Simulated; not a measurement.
# O8Be6Sr2, PBE: a self-consistent calculation at fixed positions

Program: an electronic-structure code (development build), plane waves with its own PAW datasets. The cell is a slab in vacuum. It was generated, and needn't be a real material.

## Input

Lengths are in Å, energies in eV and positions fractional. Keys for the starting density, mixing and convergence are left out.

```yaml
crystal:
  lattice:
    - [7.905387, 0.0, 0.0]
    - [3.92087, 9.1598, 0.0]
    - [0.0, 0.0, 17.12293693]
  atoms:
    - { symbol: O, position: [0.896751, 0.191723, 0.55260814] }
    - { symbol: O, position: [0.470644, 0.718781, 0.4913637] }
    - { symbol: Be, position: [0.689052, 0.956467, 0.51124631] }
    - { symbol: Be, position: [0.908869, 0.499186, 0.44739186] }
    - { symbol: O, position: [0.859714, 0.978667, 0.47362149] }
    - { symbol: O, position: [0.941063, 0.434662, 0.53053335] }
    - { symbol: O, position: [0.525317, 0.990532, 0.4852668] }
    - { symbol: O, position: [0.60149, 0.45769, 0.54237759] }
    - { symbol: O, position: [0.193264, 0.971542, 0.467913] }
    - { symbol: O, position: [0.284553, 0.445312, 0.53490712] }
    - { symbol: Sr, position: [0.258154, 0.193909, 0.55221678] }
    - { symbol: Sr, position: [0.127561, 0.746337, 0.48668922] }
    - { symbol: Be, position: [0.585169, 0.542916, 0.46430017] }
    - { symbol: Be, position: [0.392478, 0.903691, 0.51063839] }
    - { symbol: Be, position: [0.983701, 0.023788, 0.53266315] }
    - { symbol: Be, position: [0.327851, 0.408921, 0.45568741] }
kpoints:
  mp_grid: { grid: [3, 2, 1], shift: [0.5, 0.0, 0.0] }
magnetization:
  spin_polarized: false
scf:
  occupations: { method: fermi_dirac }
hamiltonian:
  pseudopotentials: { kind: paw }
  xc: pbe
basis:
  ecutwfc: 420
```

## Result

- Free energy: -12179.3963 eV per cell, -761.2123 eV per atom (its zero depends on the PAW datasets)
- Energy extrapolated to zero smearing: -12179.2144 eV per cell
- Valence electrons: 80
- k-points at the start of the run: 4
- Spin: not polarised

Electrons near each atom are the smooth valence density's integral over a sphere (radii in Å: O 0.95, Be 1.31, Sr 1.40). The spheres may overlap, only waves up to 11 Å⁻¹ are summed, and the values aren't ionic charges.

| Atom | Electrons |
|---|---|
| O 1 | 5.46 |
| O 2 | 5.61 |
| Be 3 | 4.75 |
| Be 4 | 2.32 |
| O 5 | 5.71 |
| O 6 | 5.47 |
| O 7 | 5.87 |
| O 8 | 5.37 |
| O 9 | 5.61 |
| O 10 | 5.62 |
| Sr 11 | 7.98 |
| Sr 12 | 8.04 |
| Be 13 | 2.88 |
| Be 14 | 3.35 |
| Be 15 | 3.55 |
| Be 16 | 3.00 |

Long-wave Fourier components of the smooth valence density, as its integral over the cell times exp(-iG·r), in electrons:

| h k l | d, Å | Re | Im |
|---|---|---|---|
| 0 0 1 | 17.123 | -76.7 | 4.20 |
| 0 1 0 | 9.160 | 4.47 | -2.43 |
| 0 0 2 | 8.562 | 67.7 | -7.67 |
| 0 1 1 | 8.077 | 2.36 | -1.80 |
| 0 1 -1 | 8.077 | -11.5 | 4.98 |
| 1 0 0 | 7.268 | 2.89 | -10.8 |
| 1 1 0 | 7.249 | 6.01 | -6.01 |
| 1 0 1 | 6.690 | -2.14 | 10.9 |
| 1 0 -1 | 6.690 | -2.92 | 9.75 |
| 1 1 1 | 6.676 | -4.01 | 4.74 |
| 1 1 -1 | 6.676 | -7.74 | 6.49 |
| 0 1 2 | 6.255 | -8.01 | 7.53 |
| 0 1 -2 | 6.255 | 17.4 | -6.18 |
| 0 0 3 | 5.708 | -55.0 | 9.79 |

This state isn't known to be the ground state.
